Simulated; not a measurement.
# Cs2SbAgCl6, a composed functional: a self-consistent calculation at fixed positions

Program: an electronic-structure code (development build), plane waves with its own PAW datasets. The cell is a slab in vacuum. It was generated, and needn't be a real material.

## Input

Lengths are in Å, energies in eV and positions fractional. Keys for the starting density, mixing and convergence are left out.

```yaml
crystal:
  lattice:
    - [7.616292, 0.0, 0.0]
    - [-4.008392, -6.581267, 0.0]
    - [0.0, 0.0, 21.97130698]
  atoms:
    - { symbol: Cs, position: [0.230951, 0.774649, 0.40179717] }
    - { symbol: Cs, position: [0.551041, 0.494018, 0.54024552] }
    - { symbol: Sb, position: [0.89761, 0.13759, 0.44418915] }
    - { symbol: Ag, position: [0.143973, 0.775172, 0.6131318] }
    - { symbol: Cl, position: [0.042859, 0.976699, 0.52242634] }
    - { symbol: Cl, position: [0.54302, 0.928024, 0.53564906] }
    - { symbol: Cl, position: [0.716549, 0.321395, 0.3952179] }
    - { symbol: Cl, position: [0.188946, 0.300593, 0.3868682] }
    - { symbol: Cl, position: [0.03657, 0.44998, 0.52185257] }
    - { symbol: Cl, position: [0.672627, 0.76615, 0.39546753] }
kpoints:
  mp_grid: { grid: [3, 3, 1], shift: [0.5, 0.5, 0.0] }
magnetization:
  spin_polarized: false
scf:
  occupations: { method: fermi_dirac }
  lower_state_search: "off"
hamiltonian:
  pseudopotentials: { kind: paw }
  xc: { exchange: { pbe: 0.18, rpw86: 0.82 }, correlation: vwn5 }
efield:
  axis: 3
  dipole_correction: true
basis:
  ecutwfc: 420
```

## Result

- Free energy: -32501.8568 eV per cell, -3250.1857 eV per atom (its zero depends on the PAW datasets)
- Energy extrapolated to zero smearing: -32501.8432 eV per cell
- Valence electrons: 94
- k-points at the start of the run: 5
- Spin: not polarised

Electrons near each atom are the smooth valence density's integral over a sphere (radii in Å: Cs 1.40, Sb 1.40, Ag 1.40, Cl 1.28). The spheres may overlap, only waves up to 11 Å⁻¹ are summed, and the values aren't ionic charges.

| Atom | Electrons |
|---|---|
| Cs 1 | 6.67 |
| Cs 2 | 6.66 |
| Sb 3 | 12.91 |
| Ag 4 | 17.71 |
| Cl 5 | 6.20 |
| Cl 6 | 6.17 |
| Cl 7 | 6.18 |
| Cl 8 | 6.29 |
| Cl 9 | 6.21 |
| Cl 10 | 6.19 |

Long-wave Fourier components of the smooth valence density, as its integral over the cell times exp(-iG·r), in electrons:

| h k l | d, Å | Re | Im |
|---|---|---|---|
| 0 0 1 | 21.971 | -80.5 | -5.29 |
| 0 0 2 | 10.986 | 46.8 | 7.75 |
| 0 0 3 | 7.324 | -8.85 | -6.34 |
| 1 -1 0 | 6.679 | -10.5 | 4.51 |
| 0 1 0 | 6.581 | 7.24 | 10.1 |
| 1 0 0 | 6.505 | 19.2 | -5.75 |
| 1 -1 1 | 6.390 | 21.1 | -12.8 |
| 1 -1 -1 | 6.390 | -5.56 | 0.61 |
| 0 1 1 | 6.304 | -21.1 | -6.05 |
| 0 1 -1 | 6.304 | 7.44 | -7.08 |
| 1 0 1 | 6.237 | -5.95 | 5.64 |
| 1 0 -1 | 6.237 | -26.7 | 0.15 |
| 1 -1 2 | 5.707 | -21.8 | 19.3 |
| 1 -1 -2 | 5.707 | 19.9 | 0.15 |

This state isn't known to be the ground state.
